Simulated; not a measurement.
# Li2S2Rb2, PBE: a self-consistent calculation at fixed positions

Program: an electronic-structure code (development build), plane waves with its own PAW datasets. The cell matches entry 7223669 of the Crystallography Open Database, at 0.975 times its volume per atom.

## Input

Lengths are in Å, energies in eV and positions fractional. Keys for the starting density, mixing and convergence are left out.

```yaml
crystal:
  lattice:
    - [4.387247, 0.0, 0.0]
    - [0.0, 4.387247, 0.0]
    - [0.0, 0.0, 7.194728]
  atoms:
    - { symbol: Li, position: [0.0, 0.0, 0.0] }
    - { symbol: Li, position: [0.5, 0.5, 0.0] }
    - { symbol: S, position: [0.0, 0.5, 0.1798] }
    - { symbol: S, position: [0.5, 0.0, 0.8202] }
    - { symbol: Rb, position: [0.0, 0.5, 0.6576] }
    - { symbol: Rb, position: [0.5, 0.0, 0.3424] }
kpoints:
  mp_grid: { grid: [4, 4, 3], shift: [0.5, 0.5, 0.0] }
magnetization:
  spin_polarized: false
scf:
  occupations: { method: cold, width: 0.1346 }
  lower_state_search: "off"
hamiltonian:
  pseudopotentials: { kind: paw }
  xc: pbe
basis:
  ecutwfc: 420
```

## Result

- Free energy: -8755.3642 eV per cell, -1459.2274 eV per atom (its zero depends on the PAW datasets)
- Energy extrapolated to zero smearing: -8755.3642 eV per cell
- Valence electrons: 36
- k-points at the start of the run: 6
- Spin: not polarised

Electrons near each atom are the smooth valence density's integral over a sphere (radii in Å: Li 1.40, S 1.32, Rb 1.40). The spheres may overlap, only waves up to 11 Å⁻¹ are summed, and the values aren't ionic charges.

| Atom | Electrons |
|---|---|
| Li 1 | 2.78 |
| Li 2 | 2.78 |
| S 3 | 5.33 |
| S 4 | 5.33 |
| Rb 5 | 7.49 |
| Rb 6 | 7.49 |

Long-wave Fourier components of the smooth valence density, as its integral over the cell times exp(-iG·r), in electrons:

| h k l | d, Å | Re | Im |
|---|---|---|---|
| 0 0 1 | 7.195 | 1.64 | 0.00 |
| 0 1 1 | 3.746 | 0.00 | -2.06 |
| 0 1 -1 | 3.746 | 0.00 | 2.06 |
| 1 0 1 | 3.746 | 0.00 | 2.06 |
| 1 0 -1 | 3.746 | 0.00 | -2.06 |
| 0 0 2 | 3.597 | -4.62 | 0.00 |
| 1 1 0 | 3.102 | -10.7 | 0.00 |
| 1 -1 0 | 3.102 | -10.7 | 0.00 |
| 1 1 1 | 2.849 | 5.89 | 0.00 |
| 1 1 -1 | 2.849 | 5.89 | 0.00 |
| 1 -1 1 | 2.849 | 5.89 | 0.00 |
| 1 -1 -1 | 2.849 | 5.89 | 0.00 |
| 0 1 2 | 2.782 | 0.00 | 10.4 |
| 0 1 -2 | 2.782 | 0.00 | -10.4 |

This state isn't known to be the ground state.
